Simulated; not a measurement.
# Sb4Br4S4, r2SCAN: a self-consistent calculation at fixed positions

Program: an electronic-structure code (development build), plane waves with its own PAW datasets. The cell is a slab in vacuum. It was generated, and needn't be a real material.

## Input

Lengths are in Å, energies in eV and positions fractional. Keys for the starting density, mixing and convergence are left out.

```yaml
crystal:
  lattice:
    - [8.322217, 0.0, 0.0]
    - [0.06159, 19.947521, 0.0]
    - [0.0, 0.0, 18.79705311]
  atoms:
    - { symbol: Sb, position: [0.106559, 0.955135, 0.52501342] }
    - { symbol: Sb, position: [0.878392, 0.330022, 0.54780146] }
    - { symbol: Sb, position: [0.640798, 0.070606, 0.50002828] }
    - { symbol: Sb, position: [0.36414, 0.68487, 0.45219854] }
    - { symbol: Br, position: [0.533865, 0.795912, 0.54032092] }
    - { symbol: Br, position: [0.52214, 0.480166, 0.50026629] }
    - { symbol: Br, position: [0.000108, 0.202656, 0.47170623] }
    - { symbol: Br, position: [0.994942, 0.543742, 0.49201673] }
    - { symbol: S, position: [0.833932, 0.904242, 0.52737864] }
    - { symbol: S, position: [0.192341, 0.367307, 0.53561642] }
    - { symbol: S, position: [0.349422, 0.109023, 0.47792601] }
    - { symbol: S, position: [0.676515, 0.648729, 0.46763094] }
kpoints:
  mp_grid: { grid: [2, 1, 1], shift: [0.5, 0.0, 0.0] }
magnetization:
  spin_polarized: false
scf:
  occupations: { method: gaussian, width: 0.0304 }
  lower_state_search: "off"
hamiltonian:
  pseudopotentials: { kind: paw }
  xc: r2scan
efield:
  axis: 3
  dipole_correction: true
  amplitude: -0.049
basis:
  ecutwfc: 500
```

## Result

- Free energy: -40779.5534 eV per cell, -3398.2961 eV per atom (its zero depends on the PAW datasets)
- Energy extrapolated to zero smearing: -40779.5489 eV per cell
- Valence electrons: 112
- k-points at the start of the run: 1
- Spin: not polarised

Electrons near each atom are the smooth valence density's integral over a sphere (radii in Å: Sb 1.40, Br 1.40, S 1.32). The spheres may overlap, only waves up to 11 Å⁻¹ are summed, and the values aren't ionic charges.

| Atom | Electrons |
|---|---|
| Sb 1 | 12.78 |
| Sb 2 | 12.62 |
| Sb 3 | 12.72 |
| Sb 4 | 12.63 |
| Br 5 | 5.90 |
| Br 6 | 5.85 |
| Br 7 | 5.90 |
| Br 8 | 5.85 |
| S 9 | 4.98 |
| S 10 | 4.83 |
| S 11 | 4.94 |
| S 12 | 4.81 |

Long-wave Fourier components of the smooth valence density, as its integral over the cell times exp(-iG·r), in electrons:

| h k l | d, Å | Re | Im |
|---|---|---|---|
| 0 1 0 | 19.948 | 6.63 | -0.61 |
| 0 0 1 | 18.797 | -108 | 2.81 |
| 0 1 1 | 13.680 | -2.03 | 3.07 |
| 0 1 -1 | 13.680 | -11.9 | -1.48 |
| 0 2 0 | 9.974 | 5.78 | -3.72 |
| 0 0 2 | 9.399 | 95.2 | -5.18 |
| 0 2 1 | 8.810 | -19.5 | 6.01 |
| 0 2 -1 | 8.810 | 6.46 | 1.79 |
| 0 1 2 | 8.502 | -1.11 | -5.57 |
| 0 1 -2 | 8.502 | 16.9 | 3.00 |
| 1 0 0 | 8.322 | 2.17 | 3.68 |
| 1 1 0 | 7.689 | 11.1 | -17.8 |
| 1 -1 0 | 7.672 | -8.30 | 20.2 |
| 1 0 1 | 7.610 | -5.94 | 2.20 |

This state isn't known to be the ground state.
